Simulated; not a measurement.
# P3SrO8, PBE: a self-consistent calculation at fixed positions

Program: an electronic-structure code (development build), plane waves with its own PAW datasets. The cell is a known structure type with other elements put in, then strained and with its atoms displaced. It was generated, and needn't be a real material.

## Input

Lengths are in Å, energies in eV and positions fractional. Keys for the starting density, mixing and convergence are left out.

```yaml
crystal:
  lattice:
    - [3.994533, 2.541703, 0.125657]
    - [4.008382, -2.563188, 0.042139]
    - [0.373744, -0.122246, -7.192669]
  atoms:
    - { symbol: P, position: [0.986687, 0.021909, 0.999295] }
    - { symbol: Sr, position: [0.986118, 0.02987, 0.509768] }
    - { symbol: P, position: [0.350926, 0.404876, 0.794267] }
    - { symbol: P, position: [0.658482, 0.593329, 0.190387] }
    - { symbol: O, position: [0.272406, 0.21248, 0.961961] }
    - { symbol: O, position: [0.761448, 0.708046, 0.029628] }
    - { symbol: O, position: [0.288573, 0.296693, 0.603422] }
    - { symbol: O, position: [0.737785, 0.679688, 0.393921] }
    - { symbol: O, position: [0.758413, 0.22483, 0.823917] }
    - { symbol: O, position: [0.759949, 0.270996, 0.184424] }
    - { symbol: O, position: [0.250772, 0.771354, 0.15762] }
    - { symbol: O, position: [0.268464, 0.708467, 0.818627] }
kpoints:
  mp_grid: { grid: [4, 4, 3], shift: [0.0, 0.5, 0.5] }
magnetization:
  spin_polarized: false
scf:
  occupations: { method: fermi_dirac }
  lower_state_search: "off"
hamiltonian:
  pseudopotentials: { kind: paw }
  xc: pbe
basis:
  ecutwfc: 420
```

## Result

- Free energy: -10352.2286 eV per cell, -862.6857 eV per atom (its zero depends on the PAW datasets)
- Energy extrapolated to zero smearing: -10352.2128 eV per cell
- Valence electrons: 73
- k-points at the start of the run: 24
- Spin: not polarised

Electrons near each atom are the smooth valence density's integral over a sphere (radii in Å: P 1.39, Sr 1.40, O 0.95). The spheres may overlap, only waves up to 11 Å⁻¹ are summed, and the values aren't ionic charges.

| Atom | Electrons |
|---|---|
| P 1 | 6.37 |
| Sr 2 | 8.01 |
| P 3 | 9.53 |
| P 4 | 9.90 |
| O 5 | 5.83 |
| O 6 | 6.00 |
| O 7 | 5.84 |
| O 8 | 5.76 |
| O 9 | 5.90 |
| O 10 | 6.11 |
| O 11 | 5.84 |
| O 12 | 6.13 |

Long-wave Fourier components of the smooth valence density, as its integral over the cell times exp(-iG·r), in electrons:

| h k l | d, Å | Re | Im |
|---|---|---|---|
| 0 0 1 | 7.196 | 10.7 | 1.11 |
| 0 1 0 | 4.310 | -0.01 | -1.89 |
| 1 0 0 | 4.294 | 3.95 | 1.05 |
| 1 1 0 | 4.000 | 9.51 | -2.55 |
| 0 1 1 | 3.773 | 7.96 | 2.69 |
| 1 0 -1 | 3.706 | -15.5 | 0.42 |
| 1 0 1 | 3.669 | 8.61 | -1.75 |
| 0 1 -1 | 3.627 | -11.7 | 0.89 |
| 0 0 2 | 3.598 | 4.35 | -0.93 |
| 1 1 1 | 3.543 | -6.88 | -0.82 |
| 1 1 -1 | 3.451 | 11.7 | -1.98 |
| 0 1 2 | 2.825 | 4.10 | -0.27 |
| 1 0 -2 | 2.774 | 10.3 | 0.28 |
| 1 0 2 | 2.743 | 1.43 | -0.73 |

This state isn't known to be the ground state.
